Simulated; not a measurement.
# NaZn4As3, PBE: a self-consistent calculation at fixed positions

Program: an electronic-structure code (development build), plane waves with its own PAW datasets. The cell is strained, with displaced atoms. It was generated, and needn't be a real material.

## Input

Lengths are in Å, energies in eV and positions fractional. Keys for the starting density, mixing and convergence are left out.

```yaml
crystal:
  lattice:
    - [1.955351, 3.651823, -0.195949]
    - [-2.145345, 3.761516, -0.122349]
    - [-0.130024, -2.95389, 10.898237]
  atoms:
    - { symbol: Na, position: [0.505263, 0.492521, 0.499722] }
    - { symbol: Zn, position: [0.091975, 0.093557, 0.28151] }
    - { symbol: Zn, position: [0.921012, 0.905818, 0.721935] }
    - { symbol: Zn, position: [0.301067, 0.302636, 0.899135] }
    - { symbol: Zn, position: [0.701652, 0.706089, 0.09811] }
    - { symbol: As, position: [0.225027, 0.225635, 0.678303] }
    - { symbol: As, position: [0.767277, 0.786585, 0.321175] }
    - { symbol: As, position: [0.000619, 0.997221, 0.006296] }
kpoints:
  mp_grid: { grid: [5, 5, 2], shift: [0.5, 0.0, 0.0] }
magnetization:
  spin_polarized: false
scf:
  occupations: { method: fermi_dirac }
  lower_state_search: "off"
hamiltonian:
  pseudopotentials: { kind: paw }
  xc: pbe
basis:
  ecutwfc: 420
```

## Result

- Free energy: -29332.7767 eV per cell, -3666.5971 eV per atom (its zero depends on the PAW datasets)
- Energy extrapolated to zero smearing: -29332.7688 eV per cell
- Valence electrons: 102
- k-points at the start of the run: 26
- Spin: not polarised

Electrons near each atom are the smooth valence density's integral over a sphere (radii in Å: Na 1.40, Zn 1.40, As 1.40). The spheres may overlap, only waves up to 11 Å⁻¹ are summed, and the values aren't ionic charges.

| Atom | Electrons |
|---|---|
| Na 1 | 8.25 |
| Zn 2 | 11.33 |
| Zn 3 | 11.29 |
| Zn 4 | 11.24 |
| Zn 5 | 11.28 |
| As 6 | 14.26 |
| As 7 | 14.28 |
| As 8 | 14.15 |

Long-wave Fourier components of the smooth valence density, as its integral over the cell times exp(-iG·r), in electrons:

| h k l | d, Å | Re | Im |
|---|---|---|---|
| 0 0 1 | 10.755 | 7.67 | -0.41 |
| 0 0 2 | 5.378 | -8.37 | -0.51 |
| 1 1 -1 | 3.705 | 16.0 | 0.32 |
| 0 1 0 | 3.640 | 18.3 | -0.11 |
| 0 0 3 | 3.585 | 30.2 | -1.72 |
| 0 1 -1 | 3.583 | -10.9 | 2.46 |
| 1 1 0 | 3.531 | -10.0 | 0.79 |
| 1 1 -2 | 3.476 | 28.7 | 0.72 |
| 1 0 -1 | 3.476 | -11.3 | -0.26 |
| 1 0 0 | 3.452 | 16.8 | -0.31 |
| 0 1 1 | 3.327 | 28.1 | -0.53 |
| 0 1 -2 | 3.200 | -17.0 | 0.53 |
| 1 0 -2 | 3.179 | -16.2 | 2.12 |
| 1 0 1 | 3.126 | 28.2 | 0.38 |

This state isn't known to be the ground state.
